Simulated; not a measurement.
# Pb2S, Hartree-Fock: a self-consistent calculation at fixed positions

Program: an electronic-structure code (development build), plane waves with its own PAW datasets. The cell is a known structure type with other elements put in, then strained and with its atoms displaced. It was generated, and needn't be a real material.

## Input

Lengths are in Å, energies in eV and positions fractional. Keys for the starting density, mixing and convergence are left out.

```yaml
crystal:
  lattice:
    - [0.010538, 3.467452, 3.477232]
    - [3.605418, -0.060674, 3.548443]
    - [3.53772, 3.470965, 0.007025]
  atoms:
    - { symbol: Pb, position: [0.247484, 0.306471, 0.206623] }
    - { symbol: Pb, position: [0.757713, 0.797687, 0.762388] }
    - { symbol: S, position: [0.026776, 0.019558, 0.935772] }
kpoints:
  mp_grid: { grid: [3, 3, 3], shift: [0, 0, 0] }
magnetization:
  spin_polarized: false
scf:
  occupations: { method: cold, width: 0.2061 }
hamiltonian:
  pseudopotentials: { kind: paw }
  xc: hf
basis:
  ecutwfc: 420
```

## Result

The hybrid ran on the mesh above. Its free energy and density were then corrected to a 5×4×5 mesh, by adding the change that a PBE run showed between the two meshes.

- Free energy: -24429.2906 eV per cell, -8143.0969 eV per atom (its zero depends on the PAW datasets)
- Valence electrons: 34
- k-points at the start of the run: 14
- Spin: not polarised

Electrons near each atom are the smooth valence density's integral over a sphere (radii in Å: Pb 1.40, S 1.32). The spheres may overlap, only waves up to 11 Å⁻¹ are summed, and the values aren't ionic charges.

| Atom | Electrons |
|---|---|
| Pb 1 | 11.79 |
| Pb 2 | 11.88 |
| S 3 | 5.35 |

Long-wave Fourier components of the smooth valence density, as its integral over the cell times exp(-iG·r), in electrons:

| h k l | d, Å | Re | Im |
|---|---|---|---|
| 0 1 0 | 4.147 | 3.46 | -0.28 |
| 1 1 1 | 4.052 | 0.56 | 1.14 |
| 0 0 1 | 4.043 | 6.90 | 1.82 |
| 1 0 0 | 4.037 | 4.49 | -0.56 |
| 0 1 1 | 3.565 | -13.4 | 4.92 |
| 1 1 0 | 3.508 | -12.9 | 4.79 |
| 1 0 1 | 3.499 | -13.4 | -0.52 |
| 1 2 1 | 2.529 | 12.2 | -6.52 |
| 1 -1 0 | 2.517 | 13.4 | 3.59 |
| 0 1 -1 | 2.500 | 12.3 | -5.83 |
| 1 1 2 | 2.478 | 12.6 | -0.66 |
| 1 0 -1 | 2.474 | 13.1 | -2.35 |
| 2 1 1 | 2.455 | 12.9 | -3.10 |
| 0 2 1 | 2.169 | 0.06 | 0.76 |

This state isn't known to be the ground state.
